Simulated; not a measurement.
# K2SiF6, r2SCAN: a self-consistent calculation at fixed positions

Program: an electronic-structure code (development build), plane waves with its own PAW datasets. The cell is a slab in vacuum. It was generated, and needn't be a real material.

## Input

Lengths are in Å, energies in eV and positions fractional. Keys for the starting density, mixing and convergence are left out.

```yaml
crystal:
  lattice:
    - [5.826615, 0.0, 0.0]
    - [2.912144, -5.047974, 0.0]
    - [0.0, 0.0, 11.839635]
  atoms:
    - { symbol: K, position: [0.318037, 0.283707, 0.053388] }
    - { symbol: K, position: [0.961703, 0.961244, 0.272465] }
    - { symbol: Si, position: [0.300941, 0.310022, 0.361166] }
    - { symbol: F, position: [0.821261, 0.234457, 0.040972] }
    - { symbol: F, position: [0.456459, 0.417908, 0.278864] }
    - { symbol: F, position: [0.440155, 0.023797, 0.276522] }
    - { symbol: F, position: [0.826609, 0.838211, 0.041635] }
    - { symbol: F, position: [0.254044, 0.83771, 0.032701] }
    - { symbol: F, position: [0.039538, 0.439222, 0.275238] }
kpoints:
  mp_grid: { grid: [4, 4, 1], shift: [0.0, 0.0, 0.0] }
magnetization:
  spin_polarized: false
scf:
  occupations: { method: fermi_dirac }
  lower_state_search: "off"
hamiltonian:
  pseudopotentials: { kind: paw }
  xc: r2scan
basis:
  ecutwfc: 500
```

## Result

- Free energy: -8582.6942 eV per cell, -953.6327 eV per atom (its zero depends on the PAW datasets)
- Energy extrapolated to zero smearing: -8582.5178 eV per cell
- Valence electrons: 64
- k-points at the start of the run: 10
- Spin: not polarised

Electrons near each atom are the smooth valence density's integral over a sphere (radii in Å: K 1.40, Si 1.40, F 0.96). The spheres may overlap, only waves up to 11 Å⁻¹ are summed, and the values aren't ionic charges.

| Atom | Electrons |
|---|---|
| K 1 | 7.79 |
| K 2 | 7.79 |
| Si 3 | 5.35 |
| F 4 | 6.46 |
| F 5 | 6.81 |
| F 6 | 6.76 |
| F 7 | 6.46 |
| F 8 | 6.47 |
| F 9 | 6.80 |

Long-wave Fourier components of the smooth valence density, as its integral over the cell times exp(-iG·r), in electrons:

| h k l | d, Å | Re | Im |
|---|---|---|---|
| 0 0 1 | 11.840 | 21.5 | -39.3 |
| 0 0 2 | 5.920 | -2.80 | -2.71 |
| 0 1 0 | 5.048 | 6.59 | -9.17 |
| 1 0 0 | 5.047 | 2.67 | -7.43 |
| 1 1 0 | 5.046 | -1.21 | 10.8 |
| 0 1 1 | 4.644 | -1.15 | -1.46 |
| 0 1 -1 | 4.644 | 13.9 | 2.48 |
| 1 0 1 | 4.643 | -2.41 | 0.57 |
| 1 0 -1 | 4.643 | 9.30 | 1.70 |
| 1 1 1 | 4.642 | 12.1 | 5.13 |
| 1 1 -1 | 4.642 | -3.33 | -1.65 |
| 0 0 3 | 3.946 | 29.7 | 3.53 |
| 0 1 2 | 3.841 | 5.22 | 0.86 |
| 0 1 -2 | 3.841 | 3.12 | 6.80 |

This state isn't known to be the ground state.
